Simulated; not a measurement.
# Er2Si2, PBE: a self-consistent calculation at fixed positions

Program: an electronic-structure code (development build), plane waves with its own PAW datasets. The cell matches entry 2310466 of the Crystallography Open Database, at 1.018 times its volume per atom.

## Input

Lengths are in Å, energies in eV and positions fractional. Keys for the starting density, mixing and convergence are left out.

```yaml
crystal:
  lattice:
    - [2.10716949, 5.20506067, 0.0]
    - [2.10716949, -5.20506067, 0.0]
    - [0.0, 0.0, -3.80195736]
  atoms:
    - { symbol: Er, position: [0.1401, 0.8599, 0.75], spin: 3.0 }
    - { symbol: Er, position: [0.8599, 0.1401, 0.25], spin: 3.0 }
    - { symbol: Si, position: [0.4326, 0.5674, 0.75] }
    - { symbol: Si, position: [0.5674, 0.4326, 0.25] }
kpoints:
  mp_grid: { grid: [5, 5, 5], shift: [0.0, 0.0, 0.0] }
magnetization:
  spin_polarized: true
scf:
  occupations: { method: fermi_dirac }
hamiltonian:
  pseudopotentials: { kind: paw }
  xc: pbe
basis:
  ecutwfc: 420
```

## Result

- Free energy: -25448.9706 eV per cell, -6362.2427 eV per atom (its zero depends on the PAW datasets)
- Energy extrapolated to zero smearing: -25448.8294 eV per cell
- Valence electrons: 52
- k-points at the start of the run: 63 (the crystal's symmetry wasn't imposed)
- Spin: collinear
- Total spin moment of the cell: about 5.2 μB

Electrons near each atom are the smooth valence density's integral over a sphere (radii in Å: Er 1.40, Si 1.40). The spheres may overlap, only waves up to 11 Å⁻¹ are summed, and the values aren't ionic charges. The spin moments are the program's own, from other spheres that don't overlap.

| Atom | Electrons | Spin moment, μB |
|---|---|---|
| Er 1 | 20.01 | 2.58 |
| Er 2 | 20.01 | 2.58 |
| Si 3 | 3.60 | -0.01 |
| Si 4 | 3.60 | -0.01 |

Long-wave Fourier components of the smooth valence density, as its integral over the cell times exp(-iG·r), in electrons:

| h k l | d, Å | Re | Im |
|---|---|---|---|
| 1 -1 0 | 5.205 | -3.45 | 0.00 |
| 0 1 0 | 3.906 | 17.9 | 0.00 |
| 1 0 0 | 3.906 | 17.9 | 0.00 |
| 1 -1 1 | 3.070 | 27.0 | 0.00 |
| 1 -1 -1 | 3.070 | -27.0 | 0.00 |
| 0 1 1 | 2.725 | -21.5 | 0.00 |
| 0 1 -1 | 2.725 | 21.5 | 0.00 |
| 1 0 1 | 2.725 | 21.5 | 0.00 |
| 1 0 -1 | 2.725 | -21.5 | 0.00 |
| 1 -2 0 | 2.679 | -23.8 | 0.00 |
| 2 -1 0 | 2.679 | -23.8 | 0.00 |
| 2 -2 0 | 2.603 | -24.6 | 0.00 |
| 1 -2 1 | 2.190 | 11.1 | 0.00 |
| 1 -2 -1 | 2.190 | -11.1 | 0.00 |

This state isn't known to be the ground state. An open f shell has many self-consistent states, and a run often ends in a higher one.
